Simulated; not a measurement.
# BeLiO4H6, PBE: a self-consistent calculation at fixed positions

Program: an electronic-structure code (development build), plane waves with its own PAW datasets. The cell is a crystal's, with a point defect. It was generated, and needn't be a real material.

## Input

Lengths are in Å, energies in eV and positions fractional. Keys for the starting density, mixing and convergence are left out.

```yaml
crystal:
  lattice:
    - [3.733391, 4.131211, 0.020072]
    - [3.68735, -4.090105, -0.015038]
    - [1.097129, -0.006595, -2.988359]
  atoms:
    - { symbol: Be, position: [0.352152, 0.655564, 0.487159] }
    - { symbol: Li, position: [0.659572, 0.355303, 0.512493] }
    - { symbol: O, position: [0.28237, 0.289101, 0.609502] }
    - { symbol: O, position: [0.707474, 0.712048, 0.402548] }
    - { symbol: O, position: [0.219367, 0.791475, 0.97689] }
    - { symbol: O, position: [0.794102, 0.220817, 0.995138] }
    - { symbol: H, position: [0.262004, 0.263074, 0.330744] }
    - { symbol: H, position: [0.738757, 0.741123, 0.662258] }
    - { symbol: H, position: [0.235832, 0.976495, 0.872083] }
    - { symbol: H, position: [0.016886, 0.744883, 0.127015] }
    - { symbol: H, position: [0.749326, 0.032686, 0.137183] }
    - { symbol: H, position: [0.978337, 0.24162, 0.850581] }
kpoints:
  mp_grid: { grid: [4, 4, 6], shift: [0.5, 0.5, 0.5] }
magnetization:
  spin_polarized: false
scf:
  occupations: { method: fermi_dirac }
  lower_state_search: "off"
hamiltonian:
  pseudopotentials: { kind: paw }
  xc: pbe
basis:
  ecutwfc: 420
```

## Result

- Free energy: -2664.2904 eV per cell, -222.0242 eV per atom (its zero depends on the PAW datasets)
- Energy extrapolated to zero smearing: -2664.2790 eV per cell
- Valence electrons: 35
- k-points at the start of the run: 48
- Spin: not polarised

Electrons near each atom are the smooth valence density's integral over a sphere (radii in Å: Be 1.31, Li 1.40, O 0.95, H 0.66). The spheres may overlap, only waves up to 11 Å⁻¹ are summed, and the values aren't ionic charges.

| Atom | Electrons |
|---|---|
| Be 1 | 1.95 |
| Li 2 | 3.80 |
| O 3 | 5.85 |
| O 4 | 5.88 |
| O 5 | 5.93 |
| O 6 | 6.00 |
| H 7 | 1.08 |
| H 8 | 1.17 |
| H 9 | 1.02 |
| H 10 | 0.78 |
| H 11 | 0.97 |
| H 12 | 0.97 |

Long-wave Fourier components of the smooth valence density, as its integral over the cell times exp(-iG·r), in electrons:

| h k l | d, Å | Re | Im |
|---|---|---|---|
| 1 0 0 | 5.351 | -0.57 | 1.02 |
| 0 1 0 | 5.280 | -0.97 | -1.14 |
| 1 -1 0 | 4.110 | 1.11 | -0.84 |
| 1 1 0 | 3.484 | 2.92 | -1.23 |
| 0 0 1 | 2.989 | 0.14 | 1.18 |
| 0 1 1 | 2.961 | 10.5 | 0.79 |
| 1 0 1 | 2.955 | 11.1 | -1.10 |
| 1 1 1 | 2.792 | 12.3 | 0.43 |
| 2 0 0 | 2.675 | -16.6 | -1.20 |
| 0 2 0 | 2.640 | -16.2 | 1.97 |
| 2 -1 0 | 2.562 | -6.16 | 0.30 |
| 1 -2 0 | 2.539 | -6.30 | 0.23 |
| 1 -1 -1 | 2.427 | -13.1 | 1.55 |
| 1 -1 1 | 2.408 | -12.5 | 0.83 |

This state isn't known to be the ground state.
